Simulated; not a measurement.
# Mg2In4S8NaBr6YCs2, r2SCAN: a self-consistent calculation at fixed positions

Program: an electronic-structure code (development build), plane waves with its own PAW datasets. The cell is a stack of two films. It was generated, and needn't be a real material.

## Input

Lengths are in Å, energies in eV and positions fractional. Keys for the starting density, mixing and convergence are left out.

```yaml
crystal:
  lattice:
    - [7.890218, 0.092874, 0.046757]
    - [4.02554, 6.828533, -0.016948]
    - [0.077436, -0.077117, 12.963762]
  atoms:
    - { symbol: Mg, position: [0.891929, 0.649958, 0.214115] }
    - { symbol: Mg, position: [0.21858, 0.985306, 0.330385] }
    - { symbol: In, position: [0.378257, 0.164637, 0.056674] }
    - { symbol: In, position: [0.546696, 0.32753, 0.280136] }
    - { symbol: In, position: [0.408673, 0.654776, 0.052621] }
    - { symbol: In, position: [0.87331, 0.176554, 0.056509] }
    - { symbol: S, position: [0.414894, 0.170701, 0.388687] }
    - { symbol: S, position: [0.883507, 0.665844, 0.39617] }
    - { symbol: S, position: [0.401944, 0.636501, 0.398404] }
    - { symbol: S, position: [0.224693, 0.487964, 0.158598] }
    - { symbol: S, position: [0.234917, 0.97406, 0.151077] }
    - { symbol: S, position: [0.707819, 0.484003, 0.159704] }
    - { symbol: S, position: [0.862515, 0.187912, 0.38973] }
    - { symbol: S, position: [0.708888, 0.003166, 0.153195] }
    - { symbol: Na, position: [0.042766, 0.851507, 0.926841] }
    - { symbol: Br, position: [0.522916, 0.354467, 0.525191] }
    - { symbol: Br, position: [0.201952, 0.509866, 0.795098] }
    - { symbol: Br, position: [0.201474, 0.022281, 0.79261] }
    - { symbol: Br, position: [0.528665, 0.865027, 0.532562] }
    - { symbol: Br, position: [0.688023, 0.016528, 0.79038] }
    - { symbol: Br, position: [0.04463, 0.35272, 0.513437] }
    - { symbol: "Y", position: [0.357363, 0.185671, 0.659654] }
    - { symbol: Cs, position: [0.700413, 0.518789, 0.785521] }
    - { symbol: Cs, position: [0.031349, 0.842178, 0.524704] }
kpoints:
  mp_grid: { grid: [3, 3, 2], shift: [0.0, 0.5, 0.0] }
magnetization:
  spin_polarized: false
scf:
  occupations: { method: cold, width: 0.0418 }
  lower_state_search: "off"
hamiltonian:
  pseudopotentials: { kind: paw }
  xc: r2scan
basis:
  ecutwfc: 500
```

## Result

- Free energy: -67040.9155 eV per cell, -2793.3715 eV per atom (its zero depends on the PAW datasets)
- Energy extrapolated to zero smearing: -67040.9154 eV per cell
- Valence electrons: 200
- k-points at the start of the run: 10
- Spin: not polarised

Electrons near each atom are the smooth valence density's integral over a sphere (radii in Å: Mg 1.40, In 1.40, S 1.32, Na 1.40, Br 1.40, Y 1.40, Cs 1.40). The spheres may overlap, only waves up to 11 Å⁻¹ are summed, and the values aren't ionic charges.

| Atom | Electrons |
|---|---|
| Mg 1 | 9.09 |
| Mg 2 | 9.00 |
| In 3 | 11.33 |
| In 4 | 11.44 |
| In 5 | 11.50 |
| In 6 | 11.47 |
| S 7 | 5.22 |
| S 8 | 5.18 |
| S 9 | 5.28 |
| S 10 | 5.36 |
| S 11 | 5.41 |
| S 12 | 5.45 |
| S 13 | 5.28 |
| S 14 | 5.33 |
| Na 15 | 8.29 |
| Br 16 | 6.11 |
| Br 17 | 6.13 |
| Br 18 | 6.13 |
| Br 19 | 6.12 |
| Br 20 | 6.11 |
| Br 21 | 6.04 |
| Y 22 | 8.76 |
| Cs 23 | 6.67 |
| Cs 24 | 6.79 |

Long-wave Fourier components of the smooth valence density, as its integral over the cell times exp(-iG·r), in electrons:

| h k l | d, Å | Re | Im |
|---|---|---|---|
| 0 0 1 | 12.962 | 6.43 | -32.0 |
| 1 1 0 | 6.890 | 10.5 | 6.70 |
| 0 1 0 | 6.780 | 9.35 | -14.5 |
| 1 0 0 | 6.749 | -12.3 | -13.9 |
| 0 0 2 | 6.481 | 2.64 | -9.27 |
| 1 1 1 | 6.095 | 13.7 | -11.3 |
| 1 1 -1 | 6.073 | 16.6 | 9.65 |
| 0 1 -1 | 6.038 | 6.39 | -3.44 |
| 1 0 1 | 6.027 | 8.99 | 4.89 |
| 0 1 1 | 5.978 | -0.17 | 9.44 |
| 1 0 -1 | 5.947 | -3.02 | -4.42 |
| 1 1 2 | 4.731 | 13.8 | 9.79 |
| 0 1 -2 | 4.714 | 19.2 | -0.30 |
| 1 0 2 | 4.713 | 3.27 | 4.06 |

This state isn't known to be the ground state.
